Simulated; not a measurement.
# Se2Mo, ωPBEh: a self-consistent calculation at fixed positions

Program: an electronic-structure code (development build), plane waves with its own PAW datasets. The cell matches entry 1528933 of the Crystallography Open Database, at 1.042 times its volume per atom.

## Input

Lengths are in Å, energies in eV and positions fractional. Keys for the starting density, mixing and convergence are left out.

```yaml
crystal:
  lattice:
    - [3.336921, 0.0, 0.0]
    - [-1.66846, 2.889862, 0.0]
    - [-1.66846, 0.963287, 6.552204]
  atoms:
    - { symbol: Se, position: [0.7497, 0.2503, 0.249] }
    - { symbol: Mo, position: [0.3333, 0.6667, 0.0], spin: 2.0 }
    - { symbol: Se, position: [0.5833, 0.4167, 0.75] }
kpoints:
  mp_grid: { grid: [4, 4, 2], shift: [0, 0, 0] }
magnetization:
  spin_polarized: true
scf:
  occupations: { method: fermi_dirac, width: 0.0144 }
hamiltonian:
  pseudopotentials: { kind: paw }
  xc: wpbeh
basis:
  ecutwfc: 420
```

## Result

The hybrid ran on the mesh above. Its free energy and density were then corrected to a 6×6×3 mesh, by adding the change that a PBE run showed between the two meshes.

- Free energy: -15898.7979 eV per cell, -5299.5993 eV per atom (its zero depends on the PAW datasets)
- Valence electrons: 46
- k-points at the start of the run: 14
- Spin: collinear, with every site's spin moment under 0.01 μB

Electrons near each atom are the smooth valence density's integral over a sphere (radii in Å: Se 1.40, Mo 1.40). The spheres may overlap, only waves up to 11 Å⁻¹ are summed, and the values aren't ionic charges.

| Atom | Electrons |
|---|---|
| Se 1 | 15.19 |
| Mo 2 | 12.79 |
| Se 3 | 15.18 |

Long-wave Fourier components of the smooth valence density, as its integral over the cell times exp(-iG·r), in electrons:

| h k l | d, Å | Re | Im |
|---|---|---|---|
| 0 0 1 | 6.552 | 12.2 | 0.00 |
| 0 0 2 | 3.276 | -14.5 | -0.14 |
| 1 0 0 | 2.859 | -12.8 | 9.50 |
| 0 1 0 | 2.859 | -12.8 | -9.50 |
| 1 -1 -1 | 2.859 | -12.8 | -9.51 |
| 1 0 -1 | 2.772 | -8.66 | 2.90 |
| 0 1 1 | 2.772 | -8.66 | -2.90 |
| 1 -1 0 | 2.772 | -8.66 | -2.89 |
| 1 0 1 | 2.491 | 1.73 | -13.4 |
| 0 1 -1 | 2.491 | 1.73 | 13.4 |
| 1 -1 -2 | 2.491 | 1.73 | 13.4 |
| 1 0 -2 | 2.329 | 4.94 | -18.2 |
| 0 1 2 | 2.329 | 4.94 | 18.2 |
| 1 -1 1 | 2.328 | 4.94 | 18.2 |

This state isn't known to be the ground state.
